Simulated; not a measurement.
# Pt2Si2Th, r2SCAN: a self-consistent calculation at fixed positions

Program: an electronic-structure code (development build), plane waves with its own PAW datasets. The cell is a known structure type with other elements put in, then strained and with its atoms displaced. It was generated, and needn't be a real material.

## Input

Lengths are in Å, energies in eV and positions fractional. Keys for the starting density, mixing and convergence are left out.

```yaml
crystal:
  lattice:
    - [-0.058202, 4.238897, 0.013451]
    - [4.314072, -0.058202, -0.002332]
    - [2.130726, 2.074251, -5.164046]
  atoms:
    - { symbol: Pt, position: [0.74759, 0.245972, 0.498643] }
    - { symbol: Pt, position: [0.252606, 0.751195, 0.497382] }
    - { symbol: Si, position: [0.363002, 0.371103, 0.269545] }
    - { symbol: Si, position: [0.628979, 0.631912, 0.733648] }
    - { symbol: Th, position: [0.998503, 0.020027, 0.992292] }
kpoints:
  mp_grid: { grid: [5, 5, 4], shift: [0.0, 0.0, 0.0] }
magnetization:
  spin_polarized: false
scf:
  occupations: { method: fermi_dirac }
  lower_state_search: "off"
hamiltonian:
  pseudopotentials: { kind: paw }
  xc: r2scan
basis:
  ecutwfc: 500
```

## Result

- Free energy: -39601.3148 eV per cell, -7920.2630 eV per atom (its zero depends on the PAW datasets)
- Energy extrapolated to zero smearing: -39601.2740 eV per cell
- Valence electrons: 56
- k-points at the start of the run: 51
- Spin: not polarised

Electrons near each atom are the smooth valence density's integral over a sphere (radii in Å: Pt 1.40, Si 1.40, Th 1.40). The spheres may overlap, only waves up to 11 Å⁻¹ are summed, and the values aren't ionic charges.

| Atom | Electrons |
|---|---|
| Pt 1 | 17.27 |
| Pt 2 | 17.27 |
| Si 3 | 3.71 |
| Si 4 | 3.68 |
| Th 5 | 8.42 |

Long-wave Fourier components of the smooth valence density, as its integral over the cell times exp(-iG·r), in electrons:

| h k l | d, Å | Re | Im |
|---|---|---|---|
| 0 0 1 | 5.170 | -22.8 | 0.01 |
| 0 1 1 | 3.982 | 3.09 | -0.44 |
| 0 1 0 | 3.979 | 3.69 | -0.74 |
| 1 0 0 | 3.930 | 2.88 | -0.01 |
| 1 0 1 | 3.913 | 3.63 | 0.31 |
| 1 -1 0 | 3.065 | -16.2 | 0.83 |
| 1 1 1 | 2.982 | -16.0 | -0.69 |
| 0 1 2 | 2.694 | 4.28 | -0.12 |
| 0 1 -1 | 2.691 | 3.62 | -0.50 |
| 1 0 -1 | 2.682 | 4.40 | -0.08 |
| 1 0 2 | 2.666 | 3.79 | 0.30 |
| 1 -1 -1 | 2.642 | 21.7 | -0.20 |
| 1 -1 1 | 2.630 | 21.5 | 0.54 |
| 1 1 0 | 2.587 | 21.1 | -0.14 |

This state isn't known to be the ground state.
